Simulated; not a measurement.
# Rb2Co2Cl6, revPBE: a self-consistent calculation at fixed positions

Program: an electronic-structure code (development build), plane waves with its own PAW datasets. The cell is a known structure type with other elements put in, then strained and with its atoms displaced. It was generated, and needn't be a real material.

## Input

Lengths are in Å, energies in eV and positions fractional. Keys for the starting density, mixing and convergence are left out.

```yaml
crystal:
  lattice:
    - [7.26206, -0.083473, 0.04822]
    - [-3.703319, 6.173964, -0.016164]
    - [0.040383, 0.007684, 6.048677]
  atoms:
    - { symbol: Rb, position: [0.33346, 0.669823, 0.728028] }
    - { symbol: Rb, position: [0.650346, 0.309813, 0.251064] }
    - { symbol: Co, position: [0.990209, 0.010914, 0.008391] }
    - { symbol: Co, position: [0.987561, 0.012092, 0.516768] }
    - { symbol: Cl, position: [0.1445, 0.822517, 0.278441] }
    - { symbol: Cl, position: [0.308201, 0.170253, 0.747858] }
    - { symbol: Cl, position: [0.174128, 0.316583, 0.251931] }
    - { symbol: Cl, position: [0.85338, 0.170747, 0.764508] }
    - { symbol: Cl, position: [0.698812, 0.849401, 0.279251] }
    - { symbol: Cl, position: [0.841173, 0.699461, 0.749125] }
kpoints:
  mp_grid: { grid: [3, 3, 3], shift: [0.0, 0.5, 0.5] }
magnetization:
  spin_polarized: false
scf:
  occupations: { method: fermi_dirac, width: 0.0152 }
  lower_state_search: "off"
hamiltonian:
  pseudopotentials: { kind: paw }
  xc: revpbe
basis:
  ecutwfc: 420
```

## Result

- Free energy: -23306.5991 eV per cell, -2330.6599 eV per atom (its zero depends on the PAW datasets)
- Energy extrapolated to zero smearing: -23306.5875 eV per cell
- Valence electrons: 94
- k-points at the start of the run: 14
- Spin: not polarised

Electrons near each atom are the smooth valence density's integral over a sphere (radii in Å: Rb 1.40, Co 1.39, Cl 1.28). The spheres may overlap, only waves up to 11 Å⁻¹ are summed, and the values aren't ionic charges.

| Atom | Electrons |
|---|---|
| Rb 1 | 7.45 |
| Rb 2 | 7.44 |
| Co 3 | 16.28 |
| Co 4 | 16.43 |
| Cl 5 | 6.18 |
| Cl 6 | 6.22 |
| Cl 7 | 6.22 |
| Cl 8 | 6.25 |
| Cl 9 | 6.25 |
| Cl 10 | 6.22 |

Long-wave Fourier components of the smooth valence density, as the integral over the cell of the density times exp(-iG·r), in electrons:

| h k l | d, Å | Re | Im |
|---|---|---|---|
| 1 -1 0 | 6.312 | 33.2 | 4.85 |
| 1 0 0 | 6.184 | 32.7 | 1.55 |
| 0 1 0 | 6.131 | 32.6 | -2.65 |
| 0 0 1 | 6.048 | -2.76 | 0.88 |
| 1 -1 1 | 4.389 | -3.35 | 0.98 |
| 1 0 1 | 4.352 | 3.01 | 2.17 |
| 1 -1 -1 | 4.345 | 3.58 | -1.94 |
| 0 1 1 | 4.312 | -2.80 | -2.16 |
| 0 1 -1 | 4.300 | 2.31 | -2.76 |
| 1 0 -1 | 4.297 | -1.95 | -0.68 |
| 2 -1 0 | 3.630 | 28.3 | 5.68 |
| 1 -2 0 | 3.598 | 27.9 | 5.78 |
| 1 1 0 | 3.527 | 28.3 | 2.86 |
| 2 -2 0 | 3.156 | 12.4 | 7.32 |

This state isn't known to be the ground state. Spin polarisation was switched off, and a magnetic state may lie much lower.
